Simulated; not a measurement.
# Ag2Cr2Ge4, PBE with spin-orbit coupling: a self-consistent calculation at fixed positions

Program: an electronic-structure code (development build), plane waves with its own PAW datasets. The cell is a known structure type with other elements put in, at an estimated volume. It was generated, and needn't be a real material.

## Input

Lengths are in Å, energies in eV and positions fractional. Keys for the starting density, mixing and convergence are left out.

```yaml
crystal:
  lattice:
    - [0.0, 5.239367, 0.0]
    - [5.239367, 0.0, 0.0]
    - [2.619683, 2.619683, -5.226695]
  atoms:
    - { symbol: Ag, position: [0.0, 0.0, 0.0] }
    - { symbol: Ag, position: [0.75, 0.25, 0.5] }
    - { symbol: Cr, position: [0.5, 0.5, 0.0], spin: 3, spin_axis: [0.40891, 0.40891, -0.81584] }
    - { symbol: Cr, position: [0.25, 0.75, 0.5], spin: 3, spin_axis: [0.40891, 0.40891, -0.81584] }
    - { symbol: Ge, position: [0.375, 0.4107, 0.75] }
    - { symbol: Ge, position: [0.5893, 0.125, 0.25] }
    - { symbol: Ge, position: [0.875, 0.8393, 0.75] }
    - { symbol: Ge, position: [0.1607, 0.625, 0.25] }
kpoints:
  mp_grid: { grid: [4, 4, 4], shift: [0.0, 0.0, 0.5] }
magnetization:
  noncollinear: true
  spin_orbit: true
scf:
  occupations: { method: fermi_dirac, width: 0.019 }
hamiltonian:
  pseudopotentials: { kind: paw_fr }
  xc: pbe
basis:
  ecutwfc: 420
```

## Result

- Free energy: -39112.3061 eV per cell, -4889.0383 eV per atom (its zero depends on the PAW datasets)
- Energy extrapolated to zero smearing: -39112.3042 eV per cell
- Valence electrons: 122
- k-points at the start of the run: 32
- Spin: spinor wavefunctions
- Total spin moment of the cell: about (1.1, 1.1, -0.1) μB

Electrons near each atom are the smooth valence density's integral over a sphere (radii in Å: Ag 1.40, Cr 1.40, Ge 1.40). The spheres may overlap, only waves up to 11 Å⁻¹ are summed, and the values aren't ionic charges. The spin moments are the program's own, under a smooth weight round each atom that overlaps its neighbours', so an atom can show some of a neighbour's spin and they needn't add up to the total.

| Atom | Electrons | Spin moment (x, y, z), μB |
|---|---|---|
| Ag 1 | 18.38 | 0.00, 0.00, 0.00 |
| Ag 2 | 18.38 | 0.00, 0.00, 0.00 |
| Cr 3 | 14.18 | 0.50, 0.51, -0.04 |
| Cr 4 | 14.18 | 0.51, 0.50, -0.04 |
| Ge 5 | 13.56 | 0.01, 0.01, 0.00 |
| Ge 6 | 13.56 | 0.01, 0.01, 0.00 |
| Ge 7 | 13.56 | 0.01, 0.01, 0.00 |
| Ge 8 | 13.56 | 0.01, 0.01, 0.00 |

Long-wave Fourier components of the smooth valence density, as its integral over the cell times exp(-iG·r), in electrons:

| h k l | d, Å | Re | Im |
|---|---|---|---|
| 0 1 0 | 4.684 | 0.35 | -0.35 |
| 1 0 0 | 4.684 | 0.35 | 0.35 |
| 0 1 1 | 4.684 | 0.35 | 0.35 |
| 1 0 1 | 4.684 | 0.35 | -0.35 |
| 1 1 0 | 3.022 | 44.2 | 37.9 |
| 1 -1 1 | 3.022 | 44.2 | 37.9 |
| 1 -1 -1 | 3.022 | 44.2 | -37.9 |
| 1 1 2 | 3.022 | 44.2 | -37.9 |
| 0 1 -1 | 2.901 | 6.00 | 6.00 |
| 1 0 -1 | 2.901 | 6.00 | -6.00 |
| 0 1 2 | 2.901 | 6.00 | -6.00 |
| 1 0 2 | 2.901 | 6.00 | 6.00 |
| 0 2 1 | 2.620 | 5.80 | 0.00 |
| 2 0 1 | 2.620 | 5.80 | 0.00 |

This state isn't known to be the ground state.
